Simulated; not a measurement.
# Zn4Pd2O8, RPBE: a self-consistent calculation at fixed positions

Program: an electronic-structure code (development build), plane waves with its own PAW datasets. The cell matches entry 1541397 of the Crystallography Open Database, at 0.970 times its volume per atom.

## Input

Lengths are in Å, energies in eV and positions fractional. Keys for the starting density, mixing and convergence are left out.

```yaml
crystal:
  lattice:
    - [0.0, 4.212058, 4.212058]
    - [4.212058, 0.0, 4.212058]
    - [4.212058, 4.212058, 0.0]
  atoms:
    - { symbol: Zn, position: [0.5, 0.5, 0.5] }
    - { symbol: Zn, position: [0.0, 0.5, 0.5] }
    - { symbol: Zn, position: [0.5, 0.5, 0.0] }
    - { symbol: Zn, position: [0.5, 0.0, 0.5] }
    - { symbol: Pd, position: [0.875, 0.875, 0.875] }
    - { symbol: Pd, position: [0.125, 0.125, 0.125] }
    - { symbol: O, position: [0.25, 0.25, 0.25] }
    - { symbol: O, position: [0.25, 0.75, 0.75] }
    - { symbol: O, position: [0.25, 0.25, 0.75] }
    - { symbol: O, position: [0.75, 0.25, 0.75] }
    - { symbol: O, position: [0.75, 0.25, 0.25] }
    - { symbol: O, position: [0.75, 0.75, 0.75] }
    - { symbol: O, position: [0.25, 0.75, 0.25] }
    - { symbol: O, position: [0.75, 0.75, 0.25] }
kpoints:
  mp_grid: { grid: [4, 4, 4], shift: [0.0, 0.0, 0.0] }
magnetization:
  spin_polarized: false
scf:
  occupations: { method: tetrahedron }
  lower_state_search: "off"
hamiltonian:
  pseudopotentials: { kind: paw }
  xc: rpbe
basis:
  ecutwfc: 420
```

## Result

- Free energy: -31798.5932 eV per cell, -2271.3281 eV per atom (its zero depends on the PAW datasets)
- Valence electrons: 132
- k-points at the start of the run: 8
- Spin: not polarised

Electrons near each atom are the smooth valence density's integral over a sphere (radii in Å: Zn 1.40, Pd 1.40, O 0.95). The spheres may overlap, only waves up to 11 Å⁻¹ are summed, and the values aren't ionic charges.

| Atom | Electrons |
|---|---|
| Zn 1 | 11.56 |
| Zn 2 | 11.56 |
| Zn 3 | 11.56 |
| Zn 4 | 11.56 |
| Pd 5 | 18.45 |
| Pd 6 | 18.45 |
| O 7 | 5.73 |
| O 8 | 5.73 |
| O 9 | 5.73 |
| O 10 | 5.73 |
| O 11 | 5.73 |
| O 12 | 5.73 |
| O 13 | 5.73 |
| O 14 | 5.73 |

Long-wave Fourier components of the smooth valence density, as its integral over the cell times exp(-iG·r), in electrons:

| h k l | d, Å | Re | Im |
|---|---|---|---|
| 0 0 1 | 4.864 | 0.59 | 0.00 |
| 0 1 0 | 4.864 | 0.59 | 0.00 |
| 1 0 0 | 4.864 | 0.59 | 0.00 |
| 1 1 1 | 4.864 | -0.59 | 0.00 |
| 0 1 -1 | 2.978 | 22.6 | 0.00 |
| 1 0 -1 | 2.978 | 22.6 | 0.00 |
| 1 1 2 | 2.978 | -22.6 | 0.00 |
| 1 2 1 | 2.978 | -22.6 | 0.00 |
| 1 -1 0 | 2.978 | 22.6 | 0.00 |
| 2 1 1 | 2.978 | -22.6 | 0.00 |
| 0 1 2 | 2.540 | -29.3 | 0.00 |
| 0 2 1 | 2.540 | -29.3 | 0.00 |
| 1 0 2 | 2.540 | -29.3 | 0.00 |
| 1 1 -1 | 2.540 | 29.3 | 0.00 |

This state isn't known to be the ground state.
